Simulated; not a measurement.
# Bi2Mg2Ba, a composed functional: a self-consistent calculation at fixed positions

Program: an electronic-structure code (development build), plane waves with its own PAW datasets. The cell is strained, with displaced atoms. It was generated, and needn't be a real material.

## Input

Lengths are in Å, energies in eV and positions fractional. Keys for the starting density, mixing and convergence are left out.

```yaml
crystal:
  lattice:
    - [2.441004, 4.238458, 0.008409]
    - [-2.532309, 4.291172, 0.064721]
    - [-0.095243, 0.071412, 8.23224]
  atoms:
    - { symbol: Bi, position: [0.319704, 0.369675, 0.26893] }
    - { symbol: Bi, position: [0.66324, 0.701868, 0.720685] }
    - { symbol: Mg, position: [0.311991, 0.337048, 0.623666] }
    - { symbol: Mg, position: [0.654147, 0.666976, 0.381036] }
    - { symbol: Ba, position: [0.975791, 0.033158, 0.008306] }
kpoints:
  mp_grid: { grid: [3, 3, 1], shift: [0, 0, 0] }
magnetization:
  spin_polarized: false
scf:
  occupations: { method: fermi_dirac }
hamiltonian:
  pseudopotentials: { kind: paw }
  xc: { preset: r2scan0, exx: 0.318 }
basis:
  ecutwfc: 500
```

## Result

The hybrid ran on the mesh above. Its free energy and density were then corrected to a 4×4×3 mesh, by adding the change that an r2SCAN run showed between the two meshes.

- Free energy: -34637.2270 eV per cell, -6927.4454 eV per atom (its zero depends on the PAW datasets)
- Valence electrons: 60
- k-points at the start of the run: 5
- Spin: not polarised

Electrons near each atom are the smooth valence density's integral over a sphere (radii in Å: Bi 1.40, Mg 1.40, Ba 1.40). The spheres may overlap, only waves up to 11 Å⁻¹ are summed, and the values aren't ionic charges.

| Atom | Electrons |
|---|---|
| Bi 1 | 13.06 |
| Bi 2 | 13.06 |
| Mg 3 | 8.81 |
| Mg 4 | 8.82 |
| Ba 5 | 7.31 |

Long-wave Fourier components of the smooth valence density, as the integral over the cell of the density times exp(-iG·r), in electrons:

| h k l | d, Å | Re | Im |
|---|---|---|---|
| 0 0 1 | 8.230 | -9.31 | -0.37 |
| 0 1 0 | 4.335 | -13.5 | 1.43 |
| 1 1 0 | 4.264 | -13.9 | 0.87 |
| 1 0 0 | 4.256 | -12.3 | -0.52 |
| 0 0 2 | 4.115 | -14.1 | -1.90 |
| 0 1 1 | 3.881 | 4.27 | 1.31 |
| 1 1 1 | 3.812 | 19.6 | -3.33 |
| 1 0 -1 | 3.797 | 19.4 | 0.87 |
| 0 1 -1 | 3.791 | 19.1 | -5.48 |
| 1 0 1 | 3.764 | 3.59 | 0.45 |
| 1 1 -1 | 3.760 | 4.78 | 4.62 |
| 0 1 2 | 3.027 | 2.45 | -2.42 |
| 1 1 2 | 2.986 | 18.9 | -0.18 |
| 1 0 -2 | 2.975 | 18.1 | 2.45 |

This state isn't known to be the ground state.
